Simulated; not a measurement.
# As6FeNb, PBE +U: a self-consistent calculation at fixed positions

Program: an electronic-structure code (development build), plane waves with its own PAW datasets. The cell is a known structure type with other elements put in, at an estimated volume. It was generated, and needn't be a real material.

## Input

Lengths are in Å, energies in eV and positions fractional. Keys for the starting density, mixing and convergence are left out.

```yaml
crystal:
  lattice:
    - [3.173992, 5.497511, 0.0]
    - [-3.173992, 5.497511, 0.0]
    - [0.0, -3.665007, 5.548961]
  atoms:
    - { symbol: As, position: [0.3557, 0.1713, 0.2649] }
    - { symbol: As, position: [0.7379, 0.3557, 0.2649] }
    - { symbol: As, position: [0.1713, 0.7379, 0.2649] }
    - { symbol: As, position: [0.6443, 0.8287, 0.7351] }
    - { symbol: As, position: [0.2621, 0.6443, 0.7351] }
    - { symbol: As, position: [0.8287, 0.2621, 0.7351] }
    - { symbol: Fe, position: [0.0, 0.0, 0.0] }
    - { symbol: Nb, position: [0.5, 0.5, 0.5] }
kpoints:
  mp_grid: { grid: [4, 4, 3], shift: [0.0, 0.0, 0.0] }
magnetization:
  spin_polarized: false
scf:
  occupations: { method: fermi_dirac }
  lower_state_search: "off"
hamiltonian:
  pseudopotentials: { kind: paw }
  xc: pbe
  hubbard:
    projectors: all-electron-ortho-atomic
    sites: [{ species: Fe, l: d, u_eff: 5.79 }]
basis:
  ecutwfc: 420
```

## Result

- Free energy: -38157.4357 eV per cell, -4769.6795 eV per atom (its zero depends on the PAW datasets)
- Energy extrapolated to zero smearing: -38157.3565 eV per cell
- Valence electrons: 119
- k-points at the start of the run: 26
- Spin: not polarised

Electrons near each atom are the smooth valence density's integral over a sphere (radii in Å: As 1.40, Fe 1.40, Nb 1.40). The spheres may overlap, only waves up to 11 Å⁻¹ are summed, and the values aren't ionic charges.

| Atom | Electrons |
|---|---|
| As 1 | 14.05 |
| As 2 | 14.05 |
| As 3 | 14.05 |
| As 4 | 14.05 |
| As 5 | 14.05 |
| As 6 | 14.05 |
| Fe 7 | 15.74 |
| Nb 8 | 12.77 |

Eigenvalues of the Hubbard occupation matrices (for one spin):

- Fe 7 3d: 0.31 0.32 0.94 0.94 0.95

Long-wave Fourier components of the smooth valence density, as its integral over the cell times exp(-iG·r), in electrons:

| h k l | d, Å | Re | Im |
|---|---|---|---|
| 0 0 1 | 5.549 | -3.56 | 0.00 |
| 1 0 0 | 5.220 | -1.79 | 0.00 |
| 0 1 0 | 5.220 | -1.79 | 0.00 |
| 1 1 -1 | 5.220 | -1.78 | 0.00 |
| 0 1 -1 | 4.587 | 40.4 | 0.00 |
| 1 0 -1 | 4.587 | 40.4 | 0.00 |
| 1 1 0 | 4.587 | 40.4 | 0.00 |
| 0 1 1 | 3.318 | 6.01 | 0.00 |
| 1 0 1 | 3.318 | 6.03 | 0.00 |
| 1 1 -2 | 3.318 | 6.03 | 0.00 |
| 1 -1 0 | 3.174 | -6.73 | 0.00 |
| 1 2 -1 | 3.174 | -6.73 | 0.00 |
| 2 1 -1 | 3.174 | -6.73 | 0.00 |
| 0 1 -2 | 2.848 | 6.34 | 0.00 |

This state isn't known to be the ground state.
